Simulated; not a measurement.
# Se2Cr2, PBE: a self-consistent calculation at fixed positions

Program: an electronic-structure code (development build), plane waves with its own PAW datasets. The cell is a known structure type with other elements put in, at an estimated volume. It was generated, and needn't be a real material.

## Input

Lengths are in Å, energies in eV and positions fractional. Keys for the starting density, mixing and convergence are left out.

```yaml
crystal:
  lattice:
    - [0.0, 2.746127, 2.746127]
    - [2.746127, 0.0, 2.746127]
    - [5.492254, 5.492254, 0.0]
  atoms:
    - { symbol: Se, position: [0.5, 0.5, 0.25] }
    - { symbol: Cr, position: [0.0, 0.0, 0.0], spin: 2.44, spin_axis: [0.45871, 0.87457, -0.15718] }
    - { symbol: Se, position: [0.5, 0.5, 0.75] }
    - { symbol: Cr, position: [0.0, 0.0, 0.5], spin: 2.44, spin_axis: [-0.24519, -0.9467, 0.20889] }
kpoints:
  mp_grid: { grid: [6, 6, 3], shift: [0.0, 0.0, 0.5] }
magnetization:
  noncollinear: true
  spin_orbit: false
scf:
  occupations: { method: gaussian, width: 0.1684 }
hamiltonian:
  pseudopotentials: { kind: paw }
  xc: pbe
basis:
  ecutwfc: 420
```

## Result

The moments were held by a constraint that the input above leaves out: spin_locking {"lock_directions": true}.

- Free energy: -17694.1085 eV per cell, -4423.5271 eV per atom (its zero depends on the PAW datasets)
- Energy extrapolated to zero smearing: -17694.0738 eV per cell
- Valence electrons: 60
- k-points at the start of the run: 16
- Spin: spinor wavefunctions
- Total spin moment of the cell: about (0.8, -0.3, 0.2) μB

Electrons near each atom are the smooth valence density's integral over a sphere (radii in Å: Se 1.40, Cr 1.40). The spheres may overlap, only waves up to 11 Å⁻¹ are summed, and the values aren't ionic charges. The spin moments are the program's own, under a smooth weight round each atom that overlaps its neighbours', so an atom can show some of a neighbour's spin and they needn't add up to the total.

| Atom | Electrons | Spin moment (x, y, z), μB |
|---|---|---|
| Se 1 | 15.09 | -0.01, 0.00, 0.00 |
| Cr 2 | 12.86 | 1.48, 2.83, -0.51 |
| Se 3 | 15.09 | -0.01, 0.00, 0.00 |
| Cr 4 | 12.86 | -0.79, -3.06, 0.68 |

Long-wave Fourier components of the smooth valence density, as the integral over the cell of the density times exp(-iG·r), in electrons:

| h k l | d, Å | Re | Im |
|---|---|---|---|
| 0 0 2 | 3.171 | -3.19 | 0.00 |
| 0 1 0 | 3.171 | -3.20 | 0.00 |
| 1 0 0 | 3.171 | -3.20 | 0.00 |
| 1 1 2 | 3.171 | -3.20 | 0.00 |
| 0 1 2 | 2.746 | 38.1 | 0.00 |
| 1 0 2 | 2.746 | 38.1 | 0.00 |
| 1 1 0 | 2.746 | 38.1 | 0.00 |
| 0 1 -2 | 1.942 | 28.1 | 0.00 |
| 1 0 -2 | 1.942 | 28.1 | 0.00 |
| 1 1 4 | 1.942 | 28.1 | 0.00 |
| 1 2 2 | 1.942 | 28.0 | 0.00 |
| 1 -1 0 | 1.942 | 28.0 | 0.00 |
| 2 1 2 | 1.942 | 28.0 | 0.00 |
| 0 1 4 | 1.656 | -1.95 | 0.00 |
